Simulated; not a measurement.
# Co2O6BaPr, PBE: a self-consistent calculation at fixed positions

Program: an electronic-structure code (development build), plane waves with its own PAW datasets. The cell is strained, with displaced atoms. It was generated, and needn't be a real material.

## Input

Lengths are in Å, energies in eV and positions fractional. Keys for the starting density, mixing and convergence are left out.

```yaml
crystal:
  lattice:
    - [3.868795, 0.001984, -0.001186]
    - [0.001984, 3.869656, 0.002636]
    - [-0.002315, 0.005147, 7.548446]
  atoms:
    - { symbol: Co, position: [0.525816, 0.509038, 0.249402] }
    - { symbol: Co, position: [0.530316, 0.433163, 0.769313] }
    - { symbol: O, position: [0.491497, 0.959452, 0.216697] }
    - { symbol: O, position: [0.053396, 0.471887, 0.239891] }
    - { symbol: O, position: [0.412984, 0.998976, 0.789067] }
    - { symbol: O, position: [0.034023, 0.561408, 0.805157] }
    - { symbol: Ba, position: [0.958827, 0.958928, 0.999633] }
    - { symbol: Pr, position: [0.042575, 0.027605, 0.498724] }
    - { symbol: O, position: [0.562581, 0.503694, 0.008989] }
    - { symbol: O, position: [0.4667, 0.51339, 0.49134] }
kpoints:
  mp_grid: { grid: [5, 5, 3], shift: [0.5, 0.5, 0.0] }
magnetization:
  spin_polarized: true
scf:
  occupations: { method: fermi_dirac }
hamiltonian:
  pseudopotentials: { kind: paw }
  xc: pbe
basis:
  ecutwfc: 420
```

## Result

- Free energy: -26540.2602 eV per cell, -2654.0260 eV per atom (its zero depends on the PAW datasets)
- Energy extrapolated to zero smearing: -26540.0667 eV per cell
- Valence electrons: 93
- k-points at the start of the run: 38
- Spin: collinear
- Total spin moment of the cell: about 0.6 μB

Electrons near each atom are the smooth valence density's integral over a sphere (radii in Å: Co 1.39, O 0.95, Ba 1.40, Pr 1.40). The spheres may overlap, only waves up to 11 Å⁻¹ are summed, and the values aren't ionic charges. The spin moments are the program's own, from other spheres that don't overlap.

| Atom | Electrons | Spin moment, μB |
|---|---|---|
| Co 1 | 18.17 | 1.12 |
| Co 2 | 17.61 | 0.71 |
| O 3 | 5.69 | 0.10 |
| O 4 | 5.66 | 0.09 |
| O 5 | 5.69 | 0.08 |
| O 6 | 5.66 | 0.03 |
| Ba 7 | 7.82 | 0.03 |
| Pr 8 | 10.30 | -1.95 |
| O 9 | 5.73 | 0.19 |
| O 10 | 5.66 | 0.06 |

Long-wave Fourier components of the smooth valence density, as its integral over the cell times exp(-iG·r), in electrons:

| h k l | d, Å | Re | Im |
|---|---|---|---|
| 0 0 1 | 7.548 | 4.26 | -1.22 |
| 0 1 0 | 3.870 | -23.8 | -2.02 |
| 1 0 0 | 3.869 | -24.2 | -0.62 |
| 0 0 2 | 3.774 | -22.5 | 6.19 |
| 0 1 1 | 3.445 | 1.35 | 4.45 |
| 1 0 -1 | 3.444 | -4.78 | 3.82 |
| 1 0 1 | 3.442 | -2.32 | 6.16 |
| 0 1 -1 | 3.442 | -8.15 | -0.20 |
| 1 1 0 | 2.737 | 22.8 | -2.21 |
| 1 -1 0 | 2.735 | 21.6 | -8.77 |
| 0 1 2 | 2.704 | 21.5 | -1.15 |
| 1 0 -2 | 2.702 | 21.2 | 0.74 |
| 1 0 2 | 2.701 | 23.2 | -0.29 |
| 0 1 -2 | 2.700 | 20.5 | 6.88 |

This state isn't known to be the ground state. An open f shell has many self-consistent states, and a run often ends in a higher one.
